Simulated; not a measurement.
# Ir3NbS4, a composed functional: a self-consistent calculation at fixed positions

Program: an electronic-structure code (development build), plane waves with its own PAW datasets. The cell is a known structure type with other elements put in, then strained and with its atoms displaced. It was generated, and needn't be a real material.

## Input

Lengths are in Å, energies in eV and positions fractional. Keys for the starting density, mixing and convergence are left out.

```yaml
crystal:
  lattice:
    - [5.346479, -0.039933, 0.007751]
    - [-0.039933, 5.434219, 0.011728]
    - [0.007751, 0.011728, 5.396366]
  atoms:
    - { symbol: Ir, position: [0.498227, 0.021544, 0.993531] }
    - { symbol: Ir, position: [0.959058, 0.517725, 0.027035] }
    - { symbol: Ir, position: [0.030948, 0.973763, 0.473598] }
    - { symbol: Nb, position: [0.002926, 0.998316, 0.975877] }
    - { symbol: S, position: [0.240321, 0.247356, 0.198143] }
    - { symbol: S, position: [0.202289, 0.74754, 0.786155] }
    - { symbol: S, position: [0.777527, 0.760166, 0.228737] }
    - { symbol: S, position: [0.72381, 0.196066, 0.741317] }
kpoints:
  mp_grid: { grid: [4, 4, 4], shift: [0.5, 0.0, 0.0] }
magnetization:
  spin_polarized: false
scf:
  occupations: { method: fermi_dirac }
  lower_state_search: "off"
hamiltonian:
  pseudopotentials: { kind: paw }
  xc: { exchange: r2scan, correlation: pbe }
basis:
  ecutwfc: 500
```

## Result

- Free energy: -44024.5375 eV per cell, -5503.0672 eV per atom (its zero depends on the PAW datasets)
- Energy extrapolated to zero smearing: -44024.4885 eV per cell
- Valence electrons: 88
- k-points at the start of the run: 32
- Spin: not polarised

Electrons near each atom are the smooth valence density's integral over a sphere (radii in Å: Ir 1.40, Nb 1.40, S 1.32). The spheres may overlap, only waves up to 11 Å⁻¹ are summed, and the values aren't ionic charges.

| Atom | Electrons |
|---|---|
| Ir 1 | 16.65 |
| Ir 2 | 16.68 |
| Ir 3 | 16.30 |
| Nb 4 | 12.81 |
| S 5 | 6.06 |
| S 6 | 6.25 |
| S 7 | 6.48 |
| S 8 | 6.00 |

Long-wave Fourier components of the smooth valence density, as its integral over the cell times exp(-iG·r), in electrons:

| h k l | d, Å | Re | Im |
|---|---|---|---|
| 0 1 0 | 5.434 | 26.2 | 2.38 |
| 0 0 1 | 5.396 | 27.3 | -2.43 |
| 1 0 0 | 5.346 | 25.4 | 0.61 |
| 1 -1 0 | 3.839 | -3.12 | -11.3 |
| 0 1 1 | 3.837 | -2.47 | 0.89 |
| 0 1 -1 | 3.821 | -3.74 | -4.53 |
| 1 0 1 | 3.803 | -3.21 | -0.12 |
| 1 0 -1 | 3.792 | -3.36 | 6.91 |
| 1 1 0 | 3.783 | -3.68 | 2.78 |
| 1 -1 -1 | 3.130 | -20.5 | 7.82 |
| 1 -1 1 | 3.127 | -22.4 | -12.1 |
| 1 1 1 | 3.105 | -26.1 | 11.1 |
| 1 1 -1 | 3.090 | -22.1 | -10.5 |
| 0 2 0 | 2.717 | 24.0 | -2.72 |

This state isn't known to be the ground state.
